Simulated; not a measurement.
# SrAu5, a composed functional: a self-consistent calculation at fixed positions

Program: an electronic-structure code (development build), plane waves with its own PAW datasets. The cell is strained, with displaced atoms. It was generated, and needn't be a real material.

## Input

Lengths are in Å, energies in eV and positions fractional. Keys for the starting density, mixing and convergence are left out.

```yaml
crystal:
  lattice:
    - [2.767035, 4.962949, -0.137434]
    - [-2.948878, 5.067937, -0.171012]
    - [0.027545, -0.146085, 4.632075]
  atoms:
    - { symbol: Sr, position: [0.984086, 0.009767, 0.979508] }
    - { symbol: Au, position: [0.40169, 0.309757, 0.030435] }
    - { symbol: Au, position: [0.600176, 0.716274, 0.938933] }
    - { symbol: Au, position: [0.535038, 0.49981, 0.494408] }
    - { symbol: Au, position: [0.472626, 0.022797, 0.564658] }
    - { symbol: Au, position: [0.015201, 0.482515, 0.517548] }
kpoints:
  mp_grid: { grid: [4, 4, 4], shift: [0.0, 0.0, 0.0] }
magnetization:
  spin_polarized: false
scf:
  occupations: { method: fermi_dirac }
  lower_state_search: "off"
hamiltonian:
  pseudopotentials: { kind: paw }
  xc: { exchange: { rpbe: 0.32, b88: 0.68 }, correlation: lda }
basis:
  ecutwfc: 420
```

## Result

- Free energy: -69973.1411 eV per cell, -11662.1902 eV per atom (its zero depends on the PAW datasets)
- Energy extrapolated to zero smearing: -69973.1085 eV per cell
- Valence electrons: 105
- k-points at the start of the run: 36
- Spin: not polarised

Electrons near each atom are the smooth valence density's integral over a sphere (radii in Å: Sr 1.40, Au 1.40). The spheres may overlap, only waves up to 11 Å⁻¹ are summed, and the values aren't ionic charges.

| Atom | Electrons |
|---|---|
| Sr 1 | 8.03 |
| Au 2 | 18.00 |
| Au 3 | 18.13 |
| Au 4 | 18.03 |
| Au 5 | 18.12 |
| Au 6 | 17.89 |

Long-wave Fourier components of the smooth valence density, as the integral over the cell of the density times exp(-iG·r), in electrons:

| h k l | d, Å | Re | Im |
|---|---|---|---|
| 0 1 0 | 5.040 | -18.0 | -3.75 |
| 1 1 0 | 5.006 | -19.3 | -2.95 |
| 1 0 0 | 4.887 | -33.8 | 0.11 |
| 0 0 1 | 4.625 | -8.62 | 10.9 |
| 1 1 -1 | 3.507 | 2.72 | 12.9 |
| 0 1 -1 | 3.478 | 18.5 | -2.01 |
| 1 0 -1 | 3.396 | -0.19 | 5.06 |
| 0 1 1 | 3.342 | 5.86 | 7.32 |
| 1 0 1 | 3.324 | -6.55 | -3.69 |
| 1 1 1 | 3.297 | 16.0 | -2.70 |
| 1 2 0 | 2.928 | 15.8 | 1.20 |
| 1 -1 0 | 2.856 | 11.1 | -1.62 |
| 2 1 0 | 2.837 | 11.9 | 6.74 |
| 1 2 -1 | 2.543 | 31.4 | -7.43 |

This state isn't known to be the ground state.
